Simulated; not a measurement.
# Zn2GaCuS3, r2SCAN +U: a self-consistent calculation at fixed positions

Program: an electronic-structure code (development build), plane waves with its own PAW datasets. The cell is a crystal's, with a point defect. It was generated, and needn't be a real material.

## Input

Lengths are in Å, energies in eV and positions fractional. Keys for the starting density, mixing and convergence are left out.

```yaml
crystal:
  lattice:
    - [0.140633, 5.400176, 0.037411]
    - [5.641425, 0.140633, -0.026082]
    - [2.916776, 2.733475, -5.456443]
  atoms:
    - { symbol: Zn, position: [0.746277, 0.253087, 0.524145] }
    - { symbol: Zn, position: [0.216147, 0.728166, 0.495703] }
    - { symbol: Ga, position: [0.024514, 0.998835, 0.985127] }
    - { symbol: Cu, position: [0.497392, 0.518981, 0.011036] }
    - { symbol: S, position: [0.366861, 0.867488, 0.764354] }
    - { symbol: S, position: [0.122778, 0.139573, 0.210837] }
    - { symbol: S, position: [0.861865, 0.385537, 0.744797] }
kpoints:
  mp_grid: { grid: [4, 4, 4], shift: [0.0, 0.5, 0.0] }
magnetization:
  spin_polarized: false
scf:
  occupations: { method: fermi_dirac }
  lower_state_search: "off"
hamiltonian:
  pseudopotentials: { kind: paw }
  xc: r2scan
  hubbard:
    projectors: all-electron-ortho-atomic
    sites: [{ species: Cu, l: d, u_eff: 4.56 }]
basis:
  ecutwfc: 500
```

## Result

- Free energy: -19791.4319 eV per cell, -2827.3474 eV per atom (its zero depends on the PAW datasets)
- Energy extrapolated to zero smearing: -19791.4260 eV per cell
- Valence electrons: 74
- k-points at the start of the run: 32
- Spin: not polarised

Electrons near each atom are the smooth valence density's integral over a sphere (radii in Å: Zn 1.40, Ga 1.40, Cu 1.40, S 1.32). The spheres may overlap, only waves up to 11 Å⁻¹ are summed, and the values aren't ionic charges.

| Atom | Electrons |
|---|---|
| Zn 1 | 11.11 |
| Zn 2 | 11.07 |
| Ga 3 | 12.13 |
| Cu 4 | 18.40 |
| S 5 | 5.43 |
| S 6 | 5.37 |
| S 7 | 5.45 |

Eigenvalues of the Hubbard occupation matrices (for one spin):

- Cu 4 3d: 0.99 0.99 0.99 0.99 0.99

Long-wave Fourier components of the smooth valence density, as its integral over the cell times exp(-iG·r), in electrons:

| h k l | d, Å | Re | Im |
|---|---|---|---|
| 0 0 1 | 5.462 | 9.20 | 5.84 |
| 0 1 1 | 5.029 | -4.93 | 0.72 |
| 0 1 0 | 4.988 | -4.99 | -0.97 |
| 1 0 0 | 4.864 | -1.23 | -4.63 |
| 1 0 1 | 4.810 | -12.3 | -4.23 |
| 1 1 1 | 4.000 | 11.7 | -5.76 |
| 1 -1 0 | 3.801 | 3.54 | -0.72 |
| 1 1 0 | 3.232 | 41.1 | -8.74 |
| 1 1 2 | 3.222 | 39.1 | 6.39 |
| 1 -1 -1 | 3.144 | 40.3 | 11.4 |
| 1 -1 1 | 3.096 | 42.1 | -7.86 |
| 0 1 2 | 3.072 | -12.5 | 7.11 |
| 0 1 -1 | 3.045 | -3.04 | 1.68 |
| 1 0 -1 | 3.038 | -3.96 | -2.27 |

This state isn't known to be the ground state.
